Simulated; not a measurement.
# O, r2SCAN: a self-consistent calculation at fixed positions

Program: an electronic-structure code (development build), plane waves with its own PAW datasets. The system is an isolated atom, molecule or cluster in a periodic box.

## Input

Lengths are in Å, energies in eV and positions fractional. Keys for the starting density, mixing and convergence are left out.

```yaml
crystal:
  lattice:
    - [9.497236, 0.0, 0.0]
    - [0.0, 9.273921, 0.0]
    - [0.0, 0.0, 9.01126]
  atoms:
    - { symbol: O, position: [0.5, 0.5, 0.5], spin: 2.0 }
kpoints:
  mp_grid: { grid: [1, 1, 1], shift: [0.0, 0.0, 0.0] }
magnetization:
  spin_polarized: true
scf:
  occupations: { method: methfessel_paxton, width: 0.0264 }
hamiltonian:
  pseudopotentials: { kind: paw }
  xc: r2scan
basis:
  ecutwfc: 500
```

## Result

- Free energy: -563.1422 eV per cell, -563.1422 eV per atom (its zero depends on the PAW datasets)
- Energy extrapolated to zero smearing: -563.1422 eV per cell
- Valence electrons: 6
- k-points at the start of the run: 1
- Spin: collinear
- Total spin moment of the cell: about 2.0 μB

Electrons near each atom are the smooth valence density's integral over a sphere (radii in Å: O 0.95). The spheres may overlap, only waves up to 11 Å⁻¹ are summed, and the values aren't ionic charges. The spin moments are the program's own, from other spheres that don't overlap.

| Atom | Electrons | Spin moment, μB |
|---|---|---|
| O 1 | 5.04 | 2.00 |

Long-wave Fourier components of the smooth valence density, as its integral over the cell times exp(-iG·r), in electrons:

| h k l | d, Å | Re | Im |
|---|---|---|---|
| 1 0 0 | 9.497 | -5.74 | 0.00 |
| 0 1 0 | 9.274 | -5.78 | 0.00 |
| 0 0 1 | 9.011 | -5.77 | 0.00 |
| 1 1 0 | 6.635 | 5.53 | 0.00 |
| 1 -1 0 | 6.635 | 5.53 | 0.00 |
| 1 0 1 | 6.537 | 5.52 | 0.00 |
| 1 0 -1 | 6.537 | 5.52 | 0.00 |
| 0 1 1 | 6.463 | 5.57 | 0.00 |
| 0 1 -1 | 6.463 | 5.57 | 0.00 |
| 1 1 1 | 5.343 | -5.33 | 0.00 |
| 1 1 -1 | 5.343 | -5.33 | 0.00 |
| 1 -1 1 | 5.343 | -5.33 | 0.00 |
| 1 -1 -1 | 5.343 | -5.33 | 0.00 |
| 2 0 0 | 4.749 | 5.04 | 0.00 |

This state isn't known to be the ground state.
